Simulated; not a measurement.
# W, LDA: a self-consistent calculation at fixed positions

Program: an electronic-structure code (development build), plane waves with its own PAW datasets. The cell matches entry 9006488 of the Crystallography Open Database, at 0.988 times its volume per atom.

## Input

Lengths are in Å, energies in eV and positions fractional. Keys for the starting density, mixing and convergence are left out.

```yaml
crystal:
  lattice:
    - [-1.5802762, 1.5802762, 1.5802762]
    - [1.5802762, -1.5802762, 1.5802762]
    - [1.5802762, 1.5802762, -1.5802762]
  atoms:
    - { symbol: W, position: [0.0, 0.0, 0.0] }
kpoints:
  mp_grid: { grid: [8, 8, 8], shift: [0.5, 0.5, 0.5] }
magnetization:
  spin_polarized: false
scf:
  occupations: { method: gaussian, width: 0.019 }
  lower_state_search: "off"
hamiltonian:
  pseudopotentials: { kind: paw }
  xc: lda
basis:
  ecutwfc: 420
```

## Result

- Free energy: -10129.8262 eV per cell, -10129.8262 eV per atom (its zero depends on the PAW datasets)
- Energy extrapolated to zero smearing: -10129.8259 eV per cell
- Valence electrons: 14
- k-points at the start of the run: 26
- Spin: not polarised

Electrons near each atom are the smooth valence density's integral over a sphere (radii in Å: W 1.40). The spheres may overlap, only waves up to 11 Å⁻¹ are summed, and the values aren't ionic charges.

| Atom | Electrons |
|---|---|
| W 1 | 12.71 |

Long-wave Fourier components of the smooth valence density, as its integral over the cell times exp(-iG·r), in electrons:

| h k l | d, Å | Re | Im |
|---|---|---|---|
| 0 0 1 | 2.235 | 4.77 | 0.00 |
| 0 1 0 | 2.235 | 4.77 | 0.00 |
| 0 1 -1 | 2.235 | 4.77 | 0.00 |
| 1 0 0 | 2.235 | 4.77 | 0.00 |
| 1 0 -1 | 2.235 | 4.77 | 0.00 |
| 1 -1 0 | 2.235 | 4.77 | 0.00 |
| 1 1 -1 | 1.580 | 2.12 | 0.00 |
| 1 -1 1 | 1.580 | 2.12 | 0.00 |
| 1 -1 -1 | 1.580 | 2.12 | 0.00 |
| 0 1 1 | 1.290 | 0.99 | 0.00 |
| 0 1 -2 | 1.290 | 0.99 | 0.00 |
| 0 2 -1 | 1.290 | 0.99 | 0.00 |
| 1 0 1 | 1.290 | 0.99 | 0.00 |
| 1 0 -2 | 1.290 | 0.99 | 0.00 |

This state isn't known to be the ground state.
